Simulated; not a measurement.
# Si4Pr4Ir4, a composed functional: a self-consistent calculation at fixed positions

Program: an electronic-structure code (development build), plane waves with its own PAW datasets. The cell is a known structure type with other elements put in, at an estimated volume. It was generated, and needn't be a real material.

## Input

Lengths are in Å, energies in eV and positions fractional. Keys for the starting density, mixing and convergence are left out.

```yaml
crystal:
  lattice:
    - [6.941763, 0.0, 0.0]
    - [0.0, 4.119629, 0.0]
    - [0.0, 0.0, 7.906371]
  atoms:
    - { symbol: Si, position: [0.7327, 0.25, 0.3772] }
    - { symbol: Si, position: [0.7673, 0.75, 0.8772] }
    - { symbol: Si, position: [0.2327, 0.25, 0.1228] }
    - { symbol: Si, position: [0.2673, 0.75, 0.6228] }
    - { symbol: Pr, position: [0.97618, 0.25, 0.6721] }
    - { symbol: Pr, position: [0.52382, 0.75, 0.1721] }
    - { symbol: Pr, position: [0.47618, 0.25, 0.8279] }
    - { symbol: Pr, position: [0.02382, 0.75, 0.3279] }
    - { symbol: Ir, position: [0.35459, 0.25, 0.43558] }
    - { symbol: Ir, position: [0.14541, 0.75, 0.93558] }
    - { symbol: Ir, position: [0.85459, 0.25, 0.06442] }
    - { symbol: Ir, position: [0.64541, 0.75, 0.56442] }
kpoints:
  mp_grid: { grid: [3, 5, 3], shift: [0.0, 0.5, 0.5] }
magnetization:
  spin_polarized: false
scf:
  occupations: { method: fermi_dirac }
  lower_state_search: "off"
hamiltonian:
  pseudopotentials: { kind: paw }
  xc: { exchange: slater, correlation: lda }
basis:
  ecutwfc: 420
```

## Result

- Free energy: -76105.0175 eV per cell, -6342.0848 eV per atom (its zero depends on the PAW datasets)
- Energy extrapolated to zero smearing: -76104.3524 eV per cell
- Valence electrons: 136
- k-points at the start of the run: 12
- Spin: not polarised

Electrons near each atom are the smooth valence density's integral over a sphere (radii in Å: Si 1.40, Pr 1.40, Ir 1.40). The spheres may overlap, only waves up to 11 Å⁻¹ are summed, and the values aren't ionic charges.

| Atom | Electrons |
|---|---|
| Si 1 | 3.56 |
| Si 2 | 3.56 |
| Si 3 | 3.56 |
| Si 4 | 3.56 |
| Pr 5 | 10.56 |
| Pr 6 | 10.56 |
| Pr 7 | 10.56 |
| Pr 8 | 10.56 |
| Ir 9 | 15.94 |
| Ir 10 | 15.94 |
| Ir 11 | 15.94 |
| Ir 12 | 15.94 |

Long-wave Fourier components of the smooth valence density, as the integral over the cell of the density times exp(-iG·r), in electrons:

| h k l | d, Å | Re | Im |
|---|---|---|---|
| 1 0 1 | 5.216 | 14.7 | 0.00 |
| 1 0 -1 | 5.216 | 14.7 | 0.00 |
| 0 0 2 | 3.953 | 17.1 | 0.00 |
| 0 1 1 | 3.653 | 1.90 | 0.00 |
| 0 1 -1 | 3.653 | -1.90 | 0.00 |
| 2 0 0 | 3.471 | 8.17 | 0.00 |
| 1 0 2 | 3.435 | 23.1 | 0.00 |
| 1 0 -2 | 3.435 | -23.1 | 0.00 |
| 1 1 1 | 3.233 | 25.6 | 0.00 |
| 1 1 -1 | 3.233 | 25.6 | 0.00 |
| 1 -1 1 | 3.233 | -25.6 | 0.00 |
| 1 -1 -1 | 3.233 | -25.6 | 0.00 |
| 2 0 1 | 3.178 | 9.03 | 0.00 |
| 2 0 -1 | 3.178 | -9.03 | 0.00 |

This state isn't known to be the ground state. Spin polarisation was switched off, and a magnetic state may lie much lower.
